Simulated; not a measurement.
# S2GdRb, a composed functional: a self-consistent calculation at fixed positions

Program: an electronic-structure code (development build), plane waves with its own PAW datasets. The cell is a known structure type with other elements put in, then strained and with its atoms displaced. It was generated, and needn't be a real material.

## Input

Lengths are in Å, energies in eV and positions fractional. Keys for the starting density, mixing and convergence are left out.

```yaml
crystal:
  lattice:
    - [2.098152, 3.619512, -0.008686]
    - [-2.105502, 3.623756, 0.006067]
    - [-0.025089, -2.417245, 7.821416]
  atoms:
    - { symbol: S, position: [0.269569, 0.200861, 0.701413] }
    - { symbol: S, position: [0.751831, 0.820497, 0.292588] }
    - { symbol: Gd, position: [0.482402, 0.511296, 0.505968] }
    - { symbol: Rb, position: [0.016201, 0.974082, 0.010686] }
kpoints:
  mp_grid: { grid: [5, 5, 3], shift: [0.0, 0.0, 0.0] }
magnetization:
  spin_polarized: false
scf:
  occupations: { method: cold, width: 0.1289 }
  lower_state_search: "off"
hamiltonian:
  pseudopotentials: { kind: paw }
  xc:
    exchange: { pbe: { weight: 1.0, kappa: 0.844, mu: 0.2773 } }
    correlation: { pbe: { weight: 1.0, beta: 0.0482 } }
basis:
  ecutwfc: 420
```

## Result

- Free energy: -14549.4585 eV per cell, -3637.3646 eV per atom (its zero depends on the PAW datasets)
- Energy extrapolated to zero smearing: -14549.4788 eV per cell
- Valence electrons: 39
- k-points at the start of the run: 38
- Spin: not polarised

Electrons near each atom are the smooth valence density's integral over a sphere (radii in Å: S 1.32, Gd 1.40, Rb 1.40). The spheres may overlap, only waves up to 11 Å⁻¹ are summed, and the values aren't ionic charges.

| Atom | Electrons |
|---|---|
| S 1 | 5.33 |
| S 2 | 5.31 |
| Gd 3 | 15.71 |
| Rb 4 | 7.48 |

Long-wave Fourier components of the smooth valence density, as its integral over the cell times exp(-iG·r), in electrons:

| h k l | d, Å | Re | Im |
|---|---|---|---|
| 0 0 1 | 7.820 | -11.5 | 0.02 |
| 0 0 2 | 3.910 | 11.5 | -1.92 |
| 0 1 0 | 3.599 | -4.25 | 1.50 |
| 1 0 0 | 3.586 | -7.20 | -1.82 |
| 1 1 -1 | 3.580 | -7.08 | -0.24 |
| 1 0 -1 | 3.476 | 10.2 | 2.12 |
| 0 1 -1 | 3.470 | 9.81 | 1.31 |
| 1 1 0 | 3.460 | 10.3 | 1.63 |
| 0 1 1 | 3.100 | 19.6 | -0.96 |
| 1 1 -2 | 3.083 | 20.4 | 1.11 |
| 1 0 1 | 3.079 | 20.5 | -0.20 |
| 1 0 -2 | 2.881 | -3.10 | -2.09 |
| 0 1 -2 | 2.868 | -5.36 | 1.00 |
| 1 1 1 | 2.866 | -3.38 | -0.38 |

This state isn't known to be the ground state.
